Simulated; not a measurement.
# SO2La2, PBE: a self-consistent calculation at fixed positions

Program: an electronic-structure code (development build), plane waves with its own PAW datasets. The cell is a known structure type with other elements put in, at an estimated volume. It was generated, and needn't be a real material.

## Input

Lengths are in Å, energies in eV and positions fractional. Keys for the starting density, mixing and convergence are left out.

```yaml
crystal:
  lattice:
    - [0.0, 3.992987, 0.0]
    - [3.992987, 0.0, 0.0]
    - [1.996493, 1.996493, -6.341364]
  atoms:
    - { symbol: S, position: [0.0, 0.0, 0.0] }
    - { symbol: O, position: [0.25, 0.75, 0.5] }
    - { symbol: O, position: [0.75, 0.25, 0.5] }
    - { symbol: La, position: [0.34175, 0.34175, 0.3165] }
    - { symbol: La, position: [0.65825, 0.65825, 0.6835] }
kpoints:
  mp_grid: { grid: [5, 5, 3], shift: [0.5, 0.5, 0.0] }
magnetization:
  spin_polarized: false
scf:
  occupations: { method: cold, width: 0.0199 }
  lower_state_search: "off"
hamiltonian:
  pseudopotentials: { kind: paw }
  xc: pbe
basis:
  ecutwfc: 420
```

## Result

- Free energy: -14547.2973 eV per cell, -2909.4595 eV per atom (its zero depends on the PAW datasets)
- Energy extrapolated to zero smearing: -14547.2973 eV per cell
- Valence electrons: 40
- k-points at the start of the run: 24
- Spin: not polarised

Electrons near each atom are the smooth valence density's integral over a sphere (radii in Å: S 1.32, O 0.95, La 1.40). The spheres may overlap, only waves up to 11 Å⁻¹ are summed, and the values aren't ionic charges.

| Atom | Electrons |
|---|---|
| S 1 | 5.21 |
| O 2 | 5.77 |
| O 3 | 5.77 |
| La 4 | 8.34 |
| La 5 | 8.34 |

Long-wave Fourier components of the smooth valence density, as the integral over the cell of the density times exp(-iG·r), in electrons:

| h k l | d, Å | Re | Im |
|---|---|---|---|
| 0 0 1 | 6.341 | -13.1 | 0.00 |
| 0 1 0 | 3.809 | -2.35 | 0.00 |
| 1 0 0 | 3.809 | -2.35 | 0.00 |
| 0 1 1 | 3.809 | -2.35 | 0.00 |
| 1 0 1 | 3.809 | -2.35 | 0.00 |
| 0 0 2 | 3.171 | 6.44 | 0.00 |
| 0 1 2 | 2.903 | 10.1 | 0.00 |
| 0 1 -1 | 2.903 | 10.1 | 0.00 |
| 1 0 2 | 2.903 | 10.1 | 0.00 |
| 1 0 -1 | 2.903 | 10.1 | 0.00 |
| 1 1 1 | 2.824 | 0.83 | 0.00 |
| 1 -1 0 | 2.824 | 0.83 | 0.00 |
| 1 1 0 | 2.579 | 7.55 | 0.00 |
| 1 1 2 | 2.579 | 7.55 | 0.00 |

This state isn't known to be the ground state.
